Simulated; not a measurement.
# Rh3Pa, PBE: a self-consistent calculation at fixed positions

Program: an electronic-structure code (development build), plane waves with its own PAW datasets. The cell matches entry 1523566 of the Crystallography Open Database, at 1.018 times its volume per atom.

## Input

Lengths are in Å, energies in eV and positions fractional. Keys for the starting density, mixing and convergence are left out.

```yaml
crystal:
  lattice:
    - [4.061615, 0.0, 0.0]
    - [0.0, 4.061615, 0.0]
    - [0.0, 0.0, 4.061615]
  atoms:
    - { symbol: Rh, position: [0.0, 0.5, 0.5] }
    - { symbol: Rh, position: [0.5, 0.0, 0.5] }
    - { symbol: Rh, position: [0.5, 0.5, 0.0] }
    - { symbol: Pa, position: [0.0, 0.0, 0.0] }
kpoints:
  mp_grid: { grid: [5, 5, 5], shift: [0.0, 0.0, 0.0] }
magnetization:
  spin_polarized: false
scf:
  occupations: { method: fermi_dirac }
  lower_state_search: "off"
hamiltonian:
  pseudopotentials: { kind: paw }
  xc: pbe
basis:
  ecutwfc: 420
```

## Result

- Free energy: -32860.0607 eV per cell, -8215.0152 eV per atom (its zero depends on the PAW datasets)
- Energy extrapolated to zero smearing: -32859.9974 eV per cell
- Valence electrons: 64
- k-points at the start of the run: 10
- Spin: not polarised

Electrons near each atom are the smooth valence density's integral over a sphere (radii in Å: Rh 1.40, Pa 1.40). The spheres may overlap, only waves up to 11 Å⁻¹ are summed, and the values aren't ionic charges.

| Atom | Electrons |
|---|---|
| Rh 1 | 16.37 |
| Rh 2 | 16.37 |
| Rh 3 | 16.37 |
| Pa 4 | 9.91 |

Long-wave Fourier components of the smooth valence density, as its integral over the cell times exp(-iG·r), in electrons:

| h k l | d, Å | Re | Im |
|---|---|---|---|
| 0 0 1 | 4.062 | -5.85 | 0.00 |
| 0 1 0 | 4.062 | -5.85 | 0.00 |
| 1 0 0 | 4.062 | -5.85 | 0.00 |
| 0 1 1 | 2.872 | -6.02 | 0.00 |
| 0 1 -1 | 2.872 | -6.02 | 0.00 |
| 1 0 1 | 2.872 | -6.02 | 0.00 |
| 1 0 -1 | 2.872 | -6.02 | 0.00 |
| 1 1 0 | 2.872 | -6.02 | 0.00 |
| 1 -1 0 | 2.872 | -6.02 | 0.00 |
| 1 1 1 | 2.345 | 27.5 | 0.00 |
| 1 1 -1 | 2.345 | 27.5 | 0.00 |
| 1 -1 1 | 2.345 | 27.5 | 0.00 |
| 1 -1 -1 | 2.345 | 27.5 | 0.00 |
| 0 0 2 | 2.031 | 22.1 | 0.00 |

This state isn't known to be the ground state.
